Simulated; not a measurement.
# Se4SiP, a composed functional: a self-consistent calculation at fixed positions

Program: an electronic-structure code (development build), plane waves with its own PAW datasets. The cell is a known structure type with other elements put in, at an estimated volume. It was generated, and needn't be a real material.

## Input

Lengths are in Å, energies in eV and positions fractional. Keys for the starting density, mixing and convergence are left out.

```yaml
crystal:
  lattice:
    - [0.0, 5.641973, 0.0]
    - [6.018104, 0.0, 0.0]
    - [3.009052, 2.820986, -4.85747]
  atoms:
    - { symbol: Se, position: [0.405, 0.315, 0.77] }
    - { symbol: Se, position: [0.825, 0.915, 0.77] }
    - { symbol: Se, position: [0.595, 0.085, 0.23] }
    - { symbol: Se, position: [0.175, 0.685, 0.23] }
    - { symbol: Si, position: [0.5, 0.0, 0.0] }
    - { symbol: P, position: [0.0, 0.0, 0.0] }
kpoints:
  mp_grid: { grid: [2, 2, 2], shift: [0, 0, 0] }
magnetization:
  spin_polarized: false
scf:
  occupations: { method: gaussian, width: 0.0273 }
hamiltonian:
  pseudopotentials: { kind: paw }
  xc:
    exchange: pbe
    correlation: pbe
    exx: [{ coeff: 0.162, omega: 1.151 }, { coeff: 0.062 }]
basis:
  ecutwfc: 420
```

## Result

The hybrid ran on the mesh above. Its free energy and density were then corrected to a 4×4×4 mesh, by adding the change that a PBE run showed between the two meshes.

- Free energy: -23269.2031 eV per cell, -3878.2005 eV per atom (its zero depends on the PAW datasets)
- Valence electrons: 73
- k-points at the start of the run: 5
- Spin: not polarised

Electrons near each atom are the smooth valence density's integral over a sphere (radii in Å: Se 1.40, Si 1.40, P 1.39). The spheres may overlap, only waves up to 11 Å⁻¹ are summed, and the values aren't ionic charges.

| Atom | Electrons |
|---|---|
| Se 1 | 15.34 |
| Se 2 | 15.34 |
| Se 3 | 15.34 |
| Se 4 | 15.34 |
| Si 5 | 5.36 |
| P 6 | 4.71 |

Long-wave Fourier components of the smooth valence density, as its integral over the cell times exp(-iG·r), in electrons:

| h k l | d, Å | Re | Im |
|---|---|---|---|
| 0 1 0 | 5.116 | 18.6 | 0.00 |
| 0 1 1 | 5.116 | 18.6 | 0.00 |
| 1 0 1 | 4.879 | -9.34 | 0.00 |
| 1 0 0 | 4.879 | -9.34 | 0.00 |
| 0 0 1 | 4.857 | 12.5 | 0.00 |
| 1 1 1 | 4.116 | -3.25 | 0.00 |
| 1 -1 0 | 4.116 | -3.25 | 0.00 |
| 1 1 0 | 3.140 | 0.15 | 40.9 |
| 1 1 2 | 3.140 | 0.15 | -40.9 |
| 1 -1 1 | 3.140 | 0.15 | 40.9 |
| 1 -1 -1 | 3.140 | 0.15 | -40.9 |
| 0 2 1 | 3.009 | -32.2 | 0.00 |
| 0 1 2 | 2.852 | -5.00 | 0.00 |
| 0 1 -1 | 2.852 | -5.00 | 0.00 |

This state isn't known to be the ground state.
